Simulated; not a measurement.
# P2SrFe2, a composed functional: a self-consistent calculation at fixed positions

Program: an electronic-structure code (development build), plane waves with its own PAW datasets. The cell is a known structure type with other elements put in, at an estimated volume. It was generated, and needn't be a real material.

## Input

Lengths are in Å, energies in eV and positions fractional. Keys for the starting density, mixing and convergence are left out.

```yaml
crystal:
  lattice:
    - [0.0, 3.95441, 0.0]
    - [3.95441, 0.0, 0.0]
    - [1.977205, 1.977205, -5.459007]
  atoms:
    - { symbol: P, position: [0.375, 0.375, 0.25] }
    - { symbol: P, position: [0.625, 0.625, 0.75] }
    - { symbol: Sr, position: [0.0, 0.0, 0.0] }
    - { symbol: Fe, position: [0.75, 0.25, 0.5], spin: 4.0 }
    - { symbol: Fe, position: [0.25, 0.75, 0.5], spin: 4.0 }
kpoints:
  mp_grid: { grid: [5, 5, 4], shift: [0, 0, 0] }
magnetization:
  spin_polarized: true
scf:
  occupations: { method: fermi_dirac }
hamiltonian:
  pseudopotentials: { kind: paw }
  xc:
    exchange: pbe
    correlation: pbe
    exx: { coeff: 0.426, omega: 0.321 }
basis:
  ecutwfc: 420
```

## Result

- Free energy: -14021.8832 eV per cell, -2804.3766 eV per atom (its zero depends on the PAW datasets)
- Energy extrapolated to zero smearing: -14021.8558 eV per cell
- Valence electrons: 52
- k-points at the start of the run: 33
- Spin: collinear
- Total spin moment of the cell: about 6.4 μB

Electrons near each atom are the smooth valence density's integral over a sphere (radii in Å: P 1.39, Sr 1.40, Fe 1.40). The spheres may overlap, only waves up to 11 Å⁻¹ are summed, and the values aren't ionic charges. The spin moments are the program's own, from other spheres that don't overlap.

| Atom | Electrons | Spin moment, μB |
|---|---|---|
| P 1 | 4.79 | -0.01 |
| P 2 | 4.79 | -0.01 |
| Sr 3 | 8.11 | 0.00 |
| Fe 4 | 15.63 | 3.23 |
| Fe 5 | 15.63 | 3.23 |

Long-wave Fourier components of the smooth valence density, as its integral over the cell times exp(-iG·r), in electrons:

| h k l | d, Å | Re | Im |
|---|---|---|---|
| 0 0 1 | 5.459 | -20.9 | 0.00 |
| 0 1 0 | 3.718 | 2.08 | 0.00 |
| 0 1 1 | 3.718 | 2.09 | 0.00 |
| 1 0 0 | 3.718 | 2.08 | 0.00 |
| 1 0 1 | 3.718 | 2.09 | 0.00 |
| 1 1 1 | 2.796 | -14.7 | 0.00 |
| 1 -1 0 | 2.796 | -14.6 | 0.00 |
| 0 0 2 | 2.729 | 22.5 | 0.00 |
| 0 1 2 | 2.678 | 5.92 | 0.00 |
| 0 1 -1 | 2.678 | 5.92 | 0.00 |
| 1 0 2 | 2.678 | 5.92 | 0.00 |
| 1 0 -1 | 2.678 | 5.92 | 0.00 |
| 1 1 0 | 2.489 | 23.7 | 0.00 |
| 1 1 2 | 2.489 | 23.8 | 0.00 |

This state isn't known to be the ground state.
